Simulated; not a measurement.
# Sb2Ag6, r2SCAN: a self-consistent calculation at fixed positions

Program: an electronic-structure code (development build), plane waves with its own PAW datasets. The cell is strained, with displaced atoms. It was generated, and needn't be a real material.

## Input

Lengths are in Å, energies in eV and positions fractional. Keys for the starting density, mixing and convergence are left out.

```yaml
crystal:
  lattice:
    - [6.016575, 0.006556, 0.002377]
    - [0.005261, 4.822932, 0.006966]
    - [3.010348, 0.0108, 5.207066]
  atoms:
    - { symbol: Sb, position: [0.038595, 0.909298, 0.020025] }
    - { symbol: Sb, position: [0.44579, 0.963023, 0.957479] }
    - { symbol: Ag, position: [0.002425, 0.929332, 0.463409] }
    - { symbol: Ag, position: [0.508889, 0.00809, 0.51532] }
    - { symbol: Ag, position: [0.164216, 0.477071, 0.650513] }
    - { symbol: Ag, position: [0.676969, 0.502809, 0.598478] }
    - { symbol: Ag, position: [0.191415, 0.48112, 0.177902] }
    - { symbol: Ag, position: [0.65452, 0.496419, 0.158795] }
kpoints:
  mp_grid: { grid: [4, 4, 4], shift: [0.5, 0.5, 0.5] }
magnetization:
  spin_polarized: false
scf:
  occupations: { method: gaussian, width: 0.2634 }
  lower_state_search: "off"
hamiltonian:
  pseudopotentials: { kind: paw }
  xc: r2scan
basis:
  ecutwfc: 500
```

## Result

- Free energy: -58617.2710 eV per cell, -7327.1589 eV per atom (its zero depends on the PAW datasets)
- Energy extrapolated to zero smearing: -58617.2383 eV per cell
- Valence electrons: 144
- k-points at the start of the run: 32
- Spin: not polarised

Electrons near each atom are the smooth valence density's integral over a sphere (radii in Å: Sb 1.40, Ag 1.40). The spheres may overlap, only waves up to 11 Å⁻¹ are summed, and the values aren't ionic charges.

| Atom | Electrons |
|---|---|
| Sb 1 | 13.55 |
| Sb 2 | 13.55 |
| Ag 3 | 18.23 |
| Ag 4 | 18.23 |
| Ag 5 | 18.08 |
| Ag 6 | 18.17 |
| Ag 7 | 18.29 |
| Ag 8 | 18.06 |

Long-wave Fourier components of the smooth valence density, as its integral over the cell times exp(-iG·r), in electrons:

| h k l | d, Å | Re | Im |
|---|---|---|---|
| 1 0 1 | 5.211 | 0.63 | -15.3 |
| 1 0 0 | 5.208 | -1.84 | -7.43 |
| 0 0 1 | 5.206 | -15.3 | -6.17 |
| 0 1 0 | 4.823 | -11.8 | 10.9 |
| 1 1 1 | 3.546 | 7.78 | -18.4 |
| 0 1 1 | 3.543 | -1.23 | 7.48 |
| 1 1 0 | 3.539 | -1.35 | 4.35 |
| 1 -1 0 | 3.538 | 0.70 | -12.2 |
| 1 -1 1 | 3.534 | -3.50 | -11.8 |
| 0 1 -1 | 3.533 | -3.74 | -2.37 |
| 2 0 1 | 3.008 | -11.8 | 9.82 |
| 1 0 2 | 3.007 | -1.82 | 9.81 |
| 1 0 -1 | 3.005 | -1.18 | -4.39 |
| 2 0 2 | 2.606 | 2.31 | 34.3 |

This state isn't known to be the ground state.
